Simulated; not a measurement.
# Yb2Se2Te4, PBE: a self-consistent calculation at fixed positions

Program: an electronic-structure code (development build), plane waves with its own PAW datasets. The cell is disordered. It was generated, and needn't be a real material.

## Input

Lengths are in Å, energies in eV and positions fractional. Keys for the starting density, mixing and convergence are left out.

```yaml
crystal:
  lattice:
    - [6.394116, -0.760213, 1.270682]
    - [-1.345923, 5.654501, -0.384161]
    - [-0.440971, 1.276524, 6.717173]
  atoms:
    - { symbol: Yb, position: [0.760644, 0.970616, 0.912293] }
    - { symbol: Yb, position: [0.722663, 0.505611, 0.60694] }
    - { symbol: Se, position: [0.844456, 0.171445, 0.316039] }
    - { symbol: Se, position: [0.999165, 0.679349, 0.177515] }
    - { symbol: Te, position: [0.240465, 0.557897, 0.739628] }
    - { symbol: Te, position: [0.293051, 0.064366, 0.878221] }
    - { symbol: Te, position: [0.338446, 0.472932, 0.157744] }
    - { symbol: Te, position: [0.175318, 0.013041, 0.471209] }
kpoints:
  mp_grid: { grid: [3, 4, 3], shift: [0.0, 0.5, 0.5] }
magnetization:
  spin_polarized: false
scf:
  occupations: { method: fermi_dirac }
  lower_state_search: "off"
hamiltonian:
  pseudopotentials: { kind: paw }
  xc: pbe
basis:
  ecutwfc: 420
```

## Result

- Free energy: -66449.6007 eV per cell, -8306.2001 eV per atom (its zero depends on the PAW datasets)
- Energy extrapolated to zero smearing: -66449.4514 eV per cell
- Valence electrons: 144
- k-points at the start of the run: 18
- Spin: not polarised

Electrons near each atom are the smooth valence density's integral over a sphere (radii in Å: Yb 1.40, Se 1.40, Te 1.40). The spheres may overlap, only waves up to 11 Å⁻¹ are summed, and the values aren't ionic charges.

| Atom | Electrons |
|---|---|
| Yb 1 | 21.94 |
| Yb 2 | 21.96 |
| Se 3 | 14.88 |
| Se 4 | 14.92 |
| Te 5 | 14.06 |
| Te 6 | 14.10 |
| Te 7 | 14.03 |
| Te 8 | 14.01 |

Long-wave Fourier components of the smooth valence density, as its integral over the cell times exp(-iG·r), in electrons:

| h k l | d, Å | Re | Im |
|---|---|---|---|
| 0 0 1 | 6.702 | 5.13 | 7.78 |
| 1 0 0 | 6.065 | 16.3 | 3.40 |
| 0 1 0 | 5.367 | 0.23 | 1.06 |
| 1 -1 0 | 5.050 | 8.73 | -2.77 |
| 1 0 1 | 4.913 | -7.43 | -23.3 |
| 0 1 1 | 4.615 | 11.9 | 10.2 |
| 1 0 -1 | 4.171 | -2.18 | 11.4 |
| 1 -1 -1 | 4.101 | -4.10 | 22.1 |
| 1 -1 1 | 3.969 | 5.56 | 29.8 |
| 0 1 -1 | 3.863 | 21.1 | 6.85 |
| 1 1 0 | 3.438 | 11.4 | 11.4 |
| 1 1 1 | 3.356 | -5.04 | 30.5 |
| 0 0 2 | 3.351 | -7.34 | 1.01 |
| 2 -1 0 | 3.193 | -19.6 | -9.36 |

This state isn't known to be the ground state.
